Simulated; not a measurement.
# TmNi2Ge2, a composed functional: a self-consistent calculation at fixed positions

Program: an electronic-structure code (development build), plane waves with its own PAW datasets. The cell is a known structure type with other elements put in, at an estimated volume. It was generated, and needn't be a real material.

## Input

Lengths are in Å, energies in eV and positions fractional. Keys for the starting density, mixing and convergence are left out.

```yaml
crystal:
  lattice:
    - [0.0, 4.069245, 0.0]
    - [4.069245, 0.0, 0.0]
    - [2.034622, 2.034622, -4.74374]
  atoms:
    - { symbol: Tm, position: [0.0, 0.0, 0.0] }
    - { symbol: Ni, position: [0.75, 0.25, 0.5] }
    - { symbol: Ni, position: [0.25, 0.75, 0.5] }
    - { symbol: Ge, position: [0.375, 0.375, 0.25] }
    - { symbol: Ge, position: [0.625, 0.625, 0.75] }
kpoints:
  mp_grid: { grid: [5, 5, 4], shift: [0.5, 0.5, 0.0] }
magnetization:
  spin_polarized: false
scf:
  occupations: { method: fermi_dirac, width: 0.0257 }
  lower_state_search: "off"
hamiltonian:
  pseudopotentials: { kind: paw }
  xc: { exchange: { rpbe: 0.7, slater: 0.3 }, correlation: pbesol }
basis:
  ecutwfc: 420
```

## Result

- Free energy: -33022.6688 eV per cell, -6604.5338 eV per atom (its zero depends on the PAW datasets)
- Energy extrapolated to zero smearing: -33022.6451 eV per cell
- Valence electrons: 87
- k-points at the start of the run: 33
- Spin: not polarised

Electrons near each atom are the smooth valence density's integral over a sphere (radii in Å: Tm 1.40, Ni 1.38, Ge 1.40). The spheres may overlap, only waves up to 11 Å⁻¹ are summed, and the values aren't ionic charges.

| Atom | Electrons |
|---|---|
| Tm 1 | 20.96 |
| Ni 2 | 17.80 |
| Ni 3 | 17.80 |
| Ge 4 | 13.34 |
| Ge 5 | 13.34 |

Long-wave Fourier components of the smooth valence density, as its integral over the cell times exp(-iG·r), in electrons:

| h k l | d, Å | Re | Im |
|---|---|---|---|
| 0 0 1 | 4.744 | -12.7 | 0.00 |
| 0 1 0 | 3.740 | 2.32 | 0.00 |
| 1 0 0 | 3.740 | 2.32 | 0.00 |
| 0 1 1 | 3.740 | 2.32 | 0.00 |
| 1 0 1 | 3.740 | 2.32 | 0.00 |
| 1 1 1 | 2.877 | 7.54 | 0.00 |
| 1 -1 0 | 2.877 | 7.54 | 0.00 |
| 0 1 2 | 2.497 | 26.2 | 0.00 |
| 0 1 -1 | 2.497 | 26.2 | 0.00 |
| 1 0 2 | 2.497 | 26.2 | 0.00 |
| 1 0 -1 | 2.497 | 26.2 | 0.00 |
| 1 1 0 | 2.460 | 38.2 | 0.00 |
| 1 1 2 | 2.460 | 38.2 | 0.00 |
| 1 -1 1 | 2.460 | 38.2 | 0.00 |

This state isn't known to be the ground state.
